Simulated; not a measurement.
# Ni2Cr4O8, PBE +U: a self-consistent calculation at fixed positions

Program: an electronic-structure code (development build), plane waves with its own PAW datasets. The cell is a known structure type with other elements put in, at an estimated volume. It was generated, and needn't be a real material.

## Input

Lengths are in Å, energies in eV and positions fractional. Keys for the starting density, mixing and convergence are left out.

```yaml
crystal:
  lattice:
    - [0.0, 4.12750647, 4.12750647]
    - [4.12750647, 0.0, 4.12750647]
    - [4.12750647, 4.12750647, 0.0]
  atoms:
    - { symbol: Ni, position: [0.0, 0.0, 0.0] }
    - { symbol: Ni, position: [0.25, 0.25, 0.25] }
    - { symbol: Cr, position: [0.625, 0.625, 0.625] }
    - { symbol: Cr, position: [0.125, 0.625, 0.625] }
    - { symbol: Cr, position: [0.625, 0.625, 0.125] }
    - { symbol: Cr, position: [0.625, 0.125, 0.625] }
    - { symbol: O, position: [0.389, 0.389, 0.389] }
    - { symbol: O, position: [0.417, 0.861, 0.861] }
    - { symbol: O, position: [0.389, 0.389, 0.833] }
    - { symbol: O, position: [0.861, 0.417, 0.861] }
    - { symbol: O, position: [0.833, 0.389, 0.389] }
    - { symbol: O, position: [0.861, 0.861, 0.861] }
    - { symbol: O, position: [0.389, 0.833, 0.389] }
    - { symbol: O, position: [0.861, 0.861, 0.417] }
kpoints:
  mp_grid: { grid: [4, 4, 4], shift: [0.0, 0.0, 0.0] }
magnetization:
  spin_polarized: true
scf:
  occupations: { method: fermi_dirac, width: 0.0166 }
hamiltonian:
  pseudopotentials: { kind: paw }
  xc: pbe
  hubbard:
    projectors: all-electron-ortho-atomic
    sites:
      - { species: Cr, l: d, u: 3.94, j: 0.46 }
      - { species: Ni, l: d, u: 6.35, j: 0.82 }
basis:
  ecutwfc: 420
```

## Result

- Free energy: -29722.9310 eV per cell, -2123.0665 eV per atom (its zero depends on the PAW datasets)
- Energy extrapolated to zero smearing: -29722.9310 eV per cell
- Valence electrons: 140
- k-points at the start of the run: 36 (the crystal's symmetry wasn't imposed)
- Spin: collinear
- Total spin moment of the cell: about 8.0 μB

Electrons near each atom are the smooth valence density's integral over a sphere (radii in Å: Ni 1.38, Cr 1.40, O 0.95). The spheres may overlap, only waves up to 11 Å⁻¹ are summed, and the values aren't ionic charges. The spin moments are the program's own, from other spheres that don't overlap.

| Atom | Electrons | Spin moment, μB |
|---|---|---|
| Ni 1 | 17.53 | -1.67 |
| Ni 2 | 17.53 | -1.67 |
| Cr 3 | 14.40 | 2.39 |
| Cr 4 | 14.40 | 2.38 |
| Cr 5 | 14.40 | 2.39 |
| Cr 6 | 14.40 | 2.38 |
| O 7 | 5.82 | -0.03 |
| O 8 | 5.82 | -0.03 |
| O 9 | 5.82 | -0.03 |
| O 10 | 5.83 | 0.00 |
| O 11 | 5.83 | 0.00 |
| O 12 | 5.82 | -0.03 |
| O 13 | 5.82 | -0.03 |
| O 14 | 5.82 | -0.03 |

Long-wave Fourier components of the smooth valence density, as its integral over the cell times exp(-iG·r), in electrons:

| h k l | d, Å | Re | Im |
|---|---|---|---|
| 0 0 1 | 4.766 | -4.66 | 4.66 |
| 0 1 0 | 4.766 | -4.67 | 4.70 |
| 1 0 0 | 4.766 | -4.70 | 4.67 |
| 1 1 1 | 4.766 | -4.66 | -4.66 |
| 1 1 0 | 4.128 | 0.00 | 0.04 |
| 0 1 -1 | 2.919 | 27.5 | 0.04 |
| 1 0 -1 | 2.919 | 27.5 | -0.04 |
| 1 1 2 | 2.919 | 27.6 | 0.00 |
| 1 2 1 | 2.919 | 27.5 | 0.04 |
| 1 -1 0 | 2.919 | 27.5 | -0.08 |
| 2 1 1 | 2.919 | 27.5 | -0.04 |
| 0 1 2 | 2.489 | 22.7 | 22.7 |
| 0 2 1 | 2.489 | 22.6 | 22.7 |
| 1 0 2 | 2.489 | 22.7 | 22.7 |

This state isn't known to be the ground state.
